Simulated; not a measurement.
# Al2B2O6, PBE: a self-consistent calculation at fixed positions

Program: an electronic-structure code (development build), plane waves with its own PAW datasets. The cell is strained, with displaced atoms. It was generated, and needn't be a real material.

## Input

Lengths are in Å, energies in eV and positions fractional. Keys for the starting density, mixing and convergence are left out.

```yaml
crystal:
  lattice:
    - [4.466336, -0.003324, -0.006011]
    - [-2.236047, 3.863948, 0.000207]
    - [-2.240298, 1.285774, 4.593985]
  atoms:
    - { symbol: Al, position: [0.011033, 0.002219, 0.994378] }
    - { symbol: Al, position: [0.506801, 0.484667, 0.502378] }
    - { symbol: B, position: [0.235804, 0.725731, 0.77113] }
    - { symbol: B, position: [0.746232, 0.239547, 0.280078] }
    - { symbol: O, position: [0.951747, 0.763486, 0.745055] }
    - { symbol: O, position: [0.247197, 0.457565, 0.706853] }
    - { symbol: O, position: [0.567948, 0.061976, 0.754682] }
    - { symbol: O, position: [0.08595, 0.251453, 0.257614] }
    - { symbol: O, position: [0.772989, 0.583276, 0.28157] }
    - { symbol: O, position: [0.429057, 0.944922, 0.244901] }
kpoints:
  mp_grid: { grid: [5, 5, 4], shift: [0.5, 0.5, 0.5] }
magnetization:
  spin_polarized: false
scf:
  occupations: { method: fermi_dirac }
  lower_state_search: "off"
hamiltonian:
  pseudopotentials: { kind: paw }
  xc: pbe
basis:
  ecutwfc: 420
```

## Result

- Free energy: -4801.7599 eV per cell, -480.1760 eV per atom (its zero depends on the PAW datasets)
- Energy extrapolated to zero smearing: -4801.7599 eV per cell
- Valence electrons: 48
- k-points at the start of the run: 50
- Spin: not polarised

Electrons near each atom are the smooth valence density's integral over a sphere (radii in Å: Al 1.40, B 1.15, O 0.95). The spheres may overlap, only waves up to 11 Å⁻¹ are summed, and the values aren't ionic charges.

| Atom | Electrons |
|---|---|
| Al 1 | 3.55 |
| Al 2 | 4.17 |
| B 3 | 5.14 |
| B 4 | 4.39 |
| O 5 | 6.05 |
| O 6 | 5.97 |
| O 7 | 5.92 |
| O 8 | 5.88 |
| O 9 | 5.94 |
| O 10 | 5.98 |

Long-wave Fourier components of the smooth valence density, as its integral over the cell times exp(-iG·r), in electrons:

| h k l | d, Å | Re | Im |
|---|---|---|---|
| 0 0 1 | 4.592 | -2.72 | -0.01 |
| 1 -1 -1 | 3.727 | -0.11 | 0.95 |
| 0 1 0 | 3.720 | 0.42 | 0.83 |
| 1 0 0 | 3.717 | 0.86 | -1.27 |
| 1 0 -1 | 3.374 | -3.41 | -0.02 |
| 1 -1 0 | 3.371 | -3.77 | -0.44 |
| 0 1 1 | 3.367 | -1.57 | 0.14 |
| 1 -1 -2 | 2.575 | 1.34 | 0.80 |
| 0 1 -1 | 2.572 | 6.19 | 0.40 |
| 1 0 1 | 2.567 | 2.52 | 0.11 |
| 0 0 2 | 2.296 | -22.4 | 0.06 |
| 1 0 -2 | 2.247 | 2.66 | 0.37 |
| 1 -1 1 | 2.243 | -1.53 | -1.23 |
| 0 1 2 | 2.241 | -1.43 | -0.25 |

This state isn't known to be the ground state.
